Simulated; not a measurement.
# Ru6B4La2, r2SCAN: a self-consistent calculation at fixed positions

Program: an electronic-structure code (development build), plane waves with its own PAW datasets. The cell is a slab in vacuum. It was generated, and needn't be a real material.

## Input

Lengths are in Å, energies in eV and positions fractional. Keys for the starting density, mixing and convergence are left out.

```yaml
crystal:
  lattice:
    - [5.422652, 0.0, 0.0]
    - [2.700607, -5.919971, 0.0]
    - [0.0, 0.0, 17.452153]
  atoms:
    - { symbol: Ru, position: [0.589915, 0.246829, 0.116242] }
    - { symbol: Ru, position: [0.710577, 0.973758, 0.259877] }
    - { symbol: Ru, position: [0.533054, 0.885243, 0.049643] }
    - { symbol: Ru, position: [0.658503, 0.618529, 0.195619] }
    - { symbol: Ru, position: [0.087266, 0.255104, 0.124457] }
    - { symbol: Ru, position: [0.250168, 0.938459, 0.267967] }
    - { symbol: B, position: [0.343683, 0.302406, 0.019728] }
    - { symbol: B, position: [0.432707, 0.02391, 0.165495] }
    - { symbol: B, position: [0.697218, 0.518911, 0.070963] }
    - { symbol: B, position: [0.837136, 0.245983, 0.21676] }
    - { symbol: La, position: [0.082747, 0.764069, 0.121791] }
    - { symbol: La, position: [0.216625, 0.46111, 0.267812] }
kpoints:
  mp_grid: { grid: [4, 3, 1], shift: [0.5, 0.5, 0.0] }
magnetization:
  spin_polarized: false
scf:
  occupations: { method: fermi_dirac }
  lower_state_search: "off"
hamiltonian:
  pseudopotentials: { kind: paw }
  xc: r2scan
basis:
  ecutwfc: 500
```

## Result

- Free energy: -48493.4607 eV per cell, -4041.1217 eV per atom (its zero depends on the PAW datasets)
- Energy extrapolated to zero smearing: -48493.2387 eV per cell
- Valence electrons: 130
- k-points at the start of the run: 6
- Spin: not polarised

Electrons near each atom are the smooth valence density's integral over a sphere (radii in Å: Ru 1.40, B 1.15, La 1.40). The spheres may overlap, only waves up to 11 Å⁻¹ are summed, and the values aren't ionic charges.

| Atom | Electrons |
|---|---|
| Ru 1 | 15.50 |
| Ru 2 | 15.19 |
| Ru 3 | 15.13 |
| Ru 4 | 15.28 |
| Ru 5 | 15.51 |
| Ru 6 | 15.10 |
| B 7 | 2.38 |
| B 8 | 3.25 |
| B 9 | 2.65 |
| B 10 | 2.85 |
| La 11 | 8.30 |
| La 12 | 8.25 |

Long-wave Fourier components of the smooth valence density, as the integral over the cell of the density times exp(-iG·r), in electrons:

| h k l | d, Å | Re | Im |
|---|---|---|---|
| 0 0 1 | 17.452 | 54.6 | -97.5 |
| 0 0 2 | 8.726 | -35.7 | -56.7 |
| 0 1 0 | 5.920 | 18.9 | -0.40 |
| 0 0 3 | 5.817 | -18.3 | 1.96 |
| 0 1 1 | 5.606 | 4.53 | -19.5 |
| 0 1 -1 | 5.606 | 2.58 | 7.76 |
| 1 0 0 | 4.934 | -18.1 | 4.34 |
| 1 1 0 | 4.927 | -14.4 | -9.21 |
| 0 1 2 | 4.899 | -16.2 | -3.47 |
| 0 1 -2 | 4.899 | 5.17 | -8.85 |
| 1 0 1 | 4.747 | -9.60 | 14.1 |
| 1 0 -1 | 4.747 | -16.0 | -3.21 |
| 1 1 1 | 4.742 | -16.5 | 0.16 |
| 1 1 -1 | 4.742 | -3.62 | -13.0 |

This state isn't known to be the ground state.
